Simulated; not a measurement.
# Ru, r2SCAN: a self-consistent calculation at fixed positions

Program: an electronic-structure code (development build), plane waves with its own PAW datasets. The cell is a known structure type with other elements put in, then strained and with its atoms displaced. It was generated, and needn't be a real material.

## Input

Lengths are in Å, energies in eV and positions fractional. Keys for the starting density, mixing and convergence are left out.

```yaml
crystal:
  lattice:
    - [-0.027329, 1.91068, 1.8861]
    - [1.87442, -0.01124, 1.870012]
    - [1.877351, 1.897522, -0.01417]
  atoms:
    - { symbol: Ru, position: [0.075389, 0.04534, 0.888523] }
kpoints:
  mp_grid: { grid: [8, 8, 8], shift: [0.0, 0.0, 0.0] }
magnetization:
  spin_polarized: false
scf:
  occupations: { method: gaussian, width: 0.1804 }
  lower_state_search: "off"
hamiltonian:
  pseudopotentials: { kind: paw }
  xc: r2scan
basis:
  ecutwfc: 500
```

## Result

- Free energy: -5890.6211 eV per cell, -5890.6211 eV per atom (its zero depends on the PAW datasets)
- Energy extrapolated to zero smearing: -5890.6142 eV per cell
- Valence electrons: 16
- k-points at the start of the run: 260
- Spin: not polarised

Electrons near each atom are the smooth valence density's integral over a sphere (radii in Å: Ru 1.40). The spheres may overlap, only waves up to 11 Å⁻¹ are summed, and the values aren't ionic charges.

| Atom | Electrons |
|---|---|
| Ru 1 | 15.43 |

Long-wave Fourier components of the smooth valence density, as its integral over the cell times exp(-iG·r), in electrons:

| h k l | d, Å | Re | Im |
|---|---|---|---|
| 1 0 0 | 2.210 | 5.96 | -3.06 |
| 0 0 1 | 2.189 | 5.05 | 4.26 |
| 0 1 0 | 2.184 | 6.32 | -1.85 |
| 1 1 1 | 2.167 | 6.49 | -0.38 |
| 1 0 1 | 1.910 | 5.15 | 1.19 |
| 0 1 1 | 1.889 | 4.74 | 2.09 |
| 1 1 0 | 1.885 | 3.75 | -3.55 |
| 1 -1 0 | 1.352 | 2.22 | -0.42 |
| 1 0 -1 | 1.345 | 0.86 | -2.05 |
| 2 1 1 | 1.342 | 1.90 | -1.12 |
| 0 1 -1 | 1.341 | 1.21 | -1.83 |
| 1 1 2 | 1.335 | 1.73 | 1.29 |
| 1 2 1 | 1.324 | 1.98 | -0.71 |
| 2 0 1 | 1.155 | 1.12 | -0.28 |

This state isn't known to be the ground state.
